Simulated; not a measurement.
# La3Sb4Pt4I, a composed functional: a self-consistent calculation at fixed positions

Program: an electronic-structure code (development build), plane waves with its own PAW datasets. The cell is a crystal's, with a point defect. It was generated, and needn't be a real material.

## Input

Lengths are in Å, energies in eV and positions fractional. Keys for the starting density, mixing and convergence are left out.

```yaml
crystal:
  lattice:
    - [2.377381, 4.106621, -0.049049]
    - [-2.187794, 3.997157, -0.046655]
    - [-0.008686, -0.200506, 17.511675]
  atoms:
    - { symbol: La, position: [0.987959, 0.999098, 0.994682] }
    - { symbol: La, position: [0.993864, 0.988065, 0.498581] }
    - { symbol: Sb, position: [0.338365, 0.33393, 0.115895] }
    - { symbol: Sb, position: [0.663534, 0.670545, 0.616242] }
    - { symbol: Sb, position: [0.335571, 0.323379, 0.389569] }
    - { symbol: Sb, position: [0.666868, 0.659991, 0.884036] }
    - { symbol: Pt, position: [0.339337, 0.328792, 0.663286] }
    - { symbol: Pt, position: [0.669992, 0.667745, 0.158115] }
    - { symbol: Pt, position: [0.316791, 0.349484, 0.844879] }
    - { symbol: Pt, position: [0.662088, 0.663319, 0.344241] }
    - { symbol: La, position: [0.006585, 0.003203, 0.248243] }
    - { symbol: I, position: [0.005158, 0.994178, 0.74568] }
kpoints:
  mp_grid: { grid: [5, 5, 1], shift: [0.5, 0.5, 0.0] }
magnetization:
  spin_polarized: false
scf:
  occupations: { method: fermi_dirac }
  lower_state_search: "off"
hamiltonian:
  pseudopotentials: { kind: paw }
  xc: { exchange: rpbe, correlation: pbe }
basis:
  ecutwfc: 420
```

## Result

- Free energy: -102429.7197 eV per cell, -8535.8100 eV per atom (its zero depends on the PAW datasets)
- Energy extrapolated to zero smearing: -102429.6067 eV per cell
- Valence electrons: 182
- k-points at the start of the run: 13
- Spin: not polarised

Electrons near each atom are the smooth valence density's integral over a sphere (radii in Å: La 1.40, Sb 1.40, Pt 1.40, I 1.40). The spheres may overlap, only waves up to 11 Å⁻¹ are summed, and the values aren't ionic charges.

| Atom | Electrons |
|---|---|
| La 1 | 8.13 |
| La 2 | 8.15 |
| Sb 3 | 13.19 |
| Sb 4 | 13.12 |
| Sb 5 | 13.20 |
| Sb 6 | 13.16 |
| Pt 7 | 16.84 |
| Pt 8 | 16.96 |
| Pt 9 | 16.85 |
| Pt 10 | 16.94 |
| La 11 | 8.21 |
| I 12 | 14.95 |

Long-wave Fourier components of the smooth valence density, as its integral over the cell times exp(-iG·r), in electrons:

| h k l | d, Å | Re | Im |
|---|---|---|---|
| 0 0 1 | 17.508 | -0.10 | 6.97 |
| 0 0 2 | 8.754 | -26.3 | 0.54 |
| 0 0 3 | 5.836 | -0.01 | -7.83 |
| 0 0 4 | 4.377 | -49.5 | 6.85 |
| 1 0 0 | 4.057 | -18.6 | -0.22 |
| 1 1 0 | 4.048 | -18.2 | 0.46 |
| 1 1 -1 | 3.964 | 14.7 | -5.79 |
| 1 0 -1 | 3.962 | -13.9 | -7.51 |
| 1 0 1 | 3.942 | 15.7 | 6.84 |
| 1 1 1 | 3.924 | -14.6 | 7.07 |
| 0 1 0 | 3.896 | -19.3 | 0.85 |
| 0 1 -1 | 3.812 | -14.6 | -5.52 |
| 0 1 1 | 3.794 | 10.8 | 5.10 |
| 1 1 -2 | 3.707 | 0.07 | 1.73 |

This state isn't known to be the ground state.
